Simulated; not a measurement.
# B4F8, a composed functional: a self-consistent calculation at fixed positions

Program: an electronic-structure code (development build), plane waves with its own PAW datasets. The cell is a slab in vacuum. It was generated, and needn't be a real material.

## Input

Lengths are in Å, energies in eV and positions fractional. Keys for the starting density, mixing and convergence are left out.

```yaml
crystal:
  lattice:
    - [6.524469, 0.0, 0.0]
    - [0.15689, 4.800507, 0.0]
    - [0.0, 0.0, 14.669611]
  atoms:
    - { symbol: B, position: [0.074472, 0.253811, 0.285081] }
    - { symbol: B, position: [0.564326, 0.995066, 0.016897] }
    - { symbol: B, position: [0.94058, 0.345676, 0.192605] }
    - { symbol: B, position: [0.442696, 0.907269, 0.109027] }
    - { symbol: F, position: [0.211634, 0.402545, 0.320634] }
    - { symbol: F, position: [0.711384, 0.54649, 0.334901] }
    - { symbol: F, position: [0.803098, 0.184075, 0.160494] }
    - { symbol: F, position: [0.302012, 0.060387, 0.14597] }
    - { symbol: F, position: [0.040917, 0.008264, 0.328845] }
    - { symbol: F, position: [0.546852, 0.944752, 0.328849] }
    - { symbol: F, position: [0.967305, 0.589425, 0.153381] }
    - { symbol: F, position: [0.474449, 0.647421, 0.152456] }
kpoints:
  mp_grid: { grid: [3, 4, 1], shift: [0.0, 0.5, 0.0] }
magnetization:
  spin_polarized: false
scf:
  occupations: { method: fermi_dirac }
  lower_state_search: "off"
hamiltonian:
  pseudopotentials: { kind: paw }
  xc: { exchange: { rpw86: 0.33, pbe: 0.67 }, correlation: pbe }
basis:
  ecutwfc: 420
```

## Result

- Free energy: -7104.6713 eV per cell, -592.0559 eV per atom (its zero depends on the PAW datasets)
- Energy extrapolated to zero smearing: -7104.5160 eV per cell
- Valence electrons: 68
- k-points at the start of the run: 6
- Spin: not polarised

Electrons near each atom are the smooth valence density's integral over a sphere (radii in Å: B 1.15, F 0.96). The spheres may overlap, only waves up to 11 Å⁻¹ are summed, and the values aren't ionic charges.

| Atom | Electrons |
|---|---|
| B 1 | 5.29 |
| B 2 | 2.27 |
| B 3 | 5.40 |
| B 4 | 5.09 |
| F 5 | 6.85 |
| F 6 | 6.36 |
| F 7 | 6.85 |
| F 8 | 6.85 |
| F 9 | 6.78 |
| F 10 | 6.34 |
| F 11 | 6.83 |
| F 12 | 6.74 |

Long-wave Fourier components of the smooth valence density, as its integral over the cell times exp(-iG·r), in electrons:

| h k l | d, Å | Re | Im |
|---|---|---|---|
| 0 0 1 | 14.670 | 7.83 | -54.8 |
| 0 0 2 | 7.335 | -25.4 | -6.07 |
| 1 0 0 | 6.521 | 0.00 | 0.59 |
| 1 0 1 | 5.959 | -3.55 | -2.70 |
| 1 0 -1 | 5.959 | -3.25 | 2.63 |
| 0 0 3 | 4.890 | 1.11 | -3.75 |
| 1 0 2 | 4.873 | -6.58 | 2.37 |
| 1 0 -2 | 4.873 | -5.27 | -1.03 |
| 0 1 0 | 4.801 | 2.77 | -2.12 |
| 0 1 1 | 4.562 | -0.63 | 0.46 |
| 0 1 -1 | 4.562 | 4.43 | 1.01 |
| 0 1 2 | 4.017 | 3.68 | 3.96 |
| 0 1 -2 | 4.017 | 1.92 | 2.84 |
| 1 1 0 | 3.928 | -7.94 | -14.0 |

This state isn't known to be the ground state.
